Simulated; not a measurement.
# Ho3Ge2NiAl3, PBE: a self-consistent calculation at fixed positions

Program: an electronic-structure code (development build), plane waves with its own PAW datasets. The cell is a known structure type with other elements put in, at an estimated volume. It was generated, and needn't be a real material.

## Input

Lengths are in Å, energies in eV and positions fractional. Keys for the starting density, mixing and convergence are left out.

```yaml
crystal:
  lattice:
    - [6.822108, 0.0, 0.0]
    - [-3.411054, 5.908119, 0.0]
    - [0.0, 0.0, 4.139571]
  atoms:
    - { symbol: Ho, position: [0.0, 0.40859, 0.5] }
    - { symbol: Ho, position: [0.40859, 0.0, 0.5] }
    - { symbol: Ho, position: [0.59141, 0.59141, 0.5] }
    - { symbol: Ge, position: [0.6667, 0.3333, 0.0] }
    - { symbol: Ge, position: [0.3333, 0.6667, 0.0] }
    - { symbol: Ni, position: [0.0, 0.0, 0.5] }
    - { symbol: Al, position: [0.7666, 0.0, 0.0] }
    - { symbol: Al, position: [0.2334, 0.2334, 0.0] }
    - { symbol: Al, position: [0.0, 0.7666, 0.0] }
kpoints:
  mp_grid: { grid: [3, 3, 4], shift: [0.0, 0.0, 0.5] }
magnetization:
  spin_polarized: false
scf:
  occupations: { method: fermi_dirac }
  lower_state_search: "off"
hamiltonian:
  pseudopotentials: { kind: paw }
  xc: pbe
basis:
  ecutwfc: 420
```

## Result

- Free energy: -49999.3090 eV per cell, -5555.4788 eV per atom (its zero depends on the PAW datasets)
- Energy extrapolated to zero smearing: -49998.2925 eV per cell
- Valence electrons: 118
- k-points at the start of the run: 8
- Spin: not polarised

Electrons near each atom are the smooth valence density's integral over a sphere (radii in Å: Ho 1.40, Ge 1.40, Ni 1.38, Al 1.40). The spheres may overlap, only waves up to 11 Å⁻¹ are summed, and the values aren't ionic charges.

| Atom | Electrons |
|---|---|
| Ho 1 | 19.05 |
| Ho 2 | 19.05 |
| Ho 3 | 19.04 |
| Ge 4 | 13.16 |
| Ge 5 | 13.16 |
| Ni 6 | 17.75 |
| Al 7 | 2.24 |
| Al 8 | 2.24 |
| Al 9 | 2.24 |

Long-wave Fourier components of the smooth valence density, as its integral over the cell times exp(-iG·r), in electrons:

| h k l | d, Å | Re | Im |
|---|---|---|---|
| 0 1 0 | 5.908 | -5.90 | 0.00 |
| 1 0 0 | 5.908 | -5.90 | 0.00 |
| 1 -1 0 | 5.908 | -5.92 | 0.00 |
| 0 0 1 | 4.140 | -37.9 | 0.00 |
| 1 1 0 | 3.411 | 16.0 | -28.0 |
| 1 -2 0 | 3.411 | 16.0 | -28.0 |
| 2 -1 0 | 3.411 | 16.0 | 28.0 |
| 0 1 1 | 3.390 | -13.9 | 0.00 |
| 0 1 -1 | 3.390 | -13.9 | 0.00 |
| 1 0 1 | 3.390 | -13.9 | 0.00 |
| 1 0 -1 | 3.390 | -13.9 | 0.00 |
| 1 -1 1 | 3.390 | -13.9 | 0.00 |
| 1 -1 -1 | 3.390 | -13.9 | 0.00 |
| 0 2 0 | 2.954 | 27.8 | 0.00 |

This state isn't known to be the ground state.
